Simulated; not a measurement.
# Ag2Cs2Eu3Te3, a composed functional: a self-consistent calculation at fixed positions

Program: an electronic-structure code (development build), plane waves with its own PAW datasets. The cell is a stack of two films. It was generated, and needn't be a real material.

## Input

Lengths are in Å, energies in eV and positions fractional. Keys for the starting density, mixing and convergence are left out.

```yaml
crystal:
  lattice:
    - [4.361422, -0.122368, -0.032777]
    - [-0.122368, 4.337643, -0.000521]
    - [-0.145289, -0.00231, 19.42925]
  atoms:
    - { symbol: Ag, position: [0.513432, 0.949552, 0.148036] }
    - { symbol: Ag, position: [0.436763, 0.972567, 0.330089] }
    - { symbol: Cs, position: [0.039282, 0.543228, 0.035497] }
    - { symbol: Cs, position: [0.046045, 0.381552, 0.225657] }
    - { symbol: Eu, position: [0.717742, 0.771955, 0.497868] }
    - { symbol: Eu, position: [0.252273, 0.310145, 0.664066] }
    - { symbol: Eu, position: [0.761832, 0.80092, 0.881967] }
    - { symbol: Te, position: [0.241778, 0.180351, 0.469442] }
    - { symbol: Te, position: [0.734595, 0.846871, 0.67366] }
    - { symbol: Te, position: [0.252019, 0.248109, 0.872949] }
kpoints:
  mp_grid: { grid: [4, 4, 1], shift: [0.0, 0.5, 0.5] }
magnetization:
  spin_polarized: false
scf:
  occupations: { method: fermi_dirac }
  lower_state_search: "off"
hamiltonian:
  pseudopotentials: { kind: paw }
  xc:
    exchange: { pbe: { weight: 1.0, kappa: 0.464, mu: 0.1848 } }
    correlation: lyp
basis:
  ecutwfc: 420
```

## Result

- Free energy: -73269.0794 eV per cell, -7326.9079 eV per atom (its zero depends on the PAW datasets)
- Energy extrapolated to zero smearing: -73267.8241 eV per cell
- Valence electrons: 155
- k-points at the start of the run: 8
- Spin: not polarised

Electrons near each atom are the smooth valence density's integral over a sphere (radii in Å: Ag 1.40, Cs 1.40, Eu 1.40, Te 1.40). The spheres may overlap, only waves up to 11 Å⁻¹ are summed, and the values aren't ionic charges.

| Atom | Electrons |
|---|---|
| Ag 1 | 18.02 |
| Ag 2 | 17.96 |
| Cs 3 | 6.69 |
| Cs 4 | 6.70 |
| Eu 5 | 14.81 |
| Eu 6 | 14.79 |
| Eu 7 | 14.85 |
| Te 8 | 14.27 |
| Te 9 | 14.28 |
| Te 10 | 14.29 |

Long-wave Fourier components of the smooth valence density, as its integral over the cell times exp(-iG·r), in electrons:

| h k l | d, Å | Re | Im |
|---|---|---|---|
| 0 0 1 | 19.428 | -12.7 | 5.53 |
| 0 0 2 | 9.714 | -0.74 | 2.77 |
| 0 0 3 | 6.476 | -13.7 | 8.83 |
| 0 0 4 | 4.857 | -27.5 | 27.3 |
| 1 0 0 | 4.356 | -22.5 | -7.46 |
| 0 1 0 | 4.332 | 34.8 | 4.73 |
| 1 0 -1 | 4.264 | 13.8 | -14.8 |
| 1 0 1 | 4.237 | -1.56 | 21.6 |
| 0 1 -1 | 4.229 | -11.4 | 18.7 |
| 0 1 1 | 4.228 | -5.29 | -14.0 |
| 1 0 -2 | 3.997 | 2.31 | 2.63 |
| 0 1 -2 | 3.958 | -11.9 | -1.55 |
| 0 1 2 | 3.955 | -3.84 | 10.1 |
| 1 0 2 | 3.953 | 18.5 | 5.45 |

This state isn't known to be the ground state.
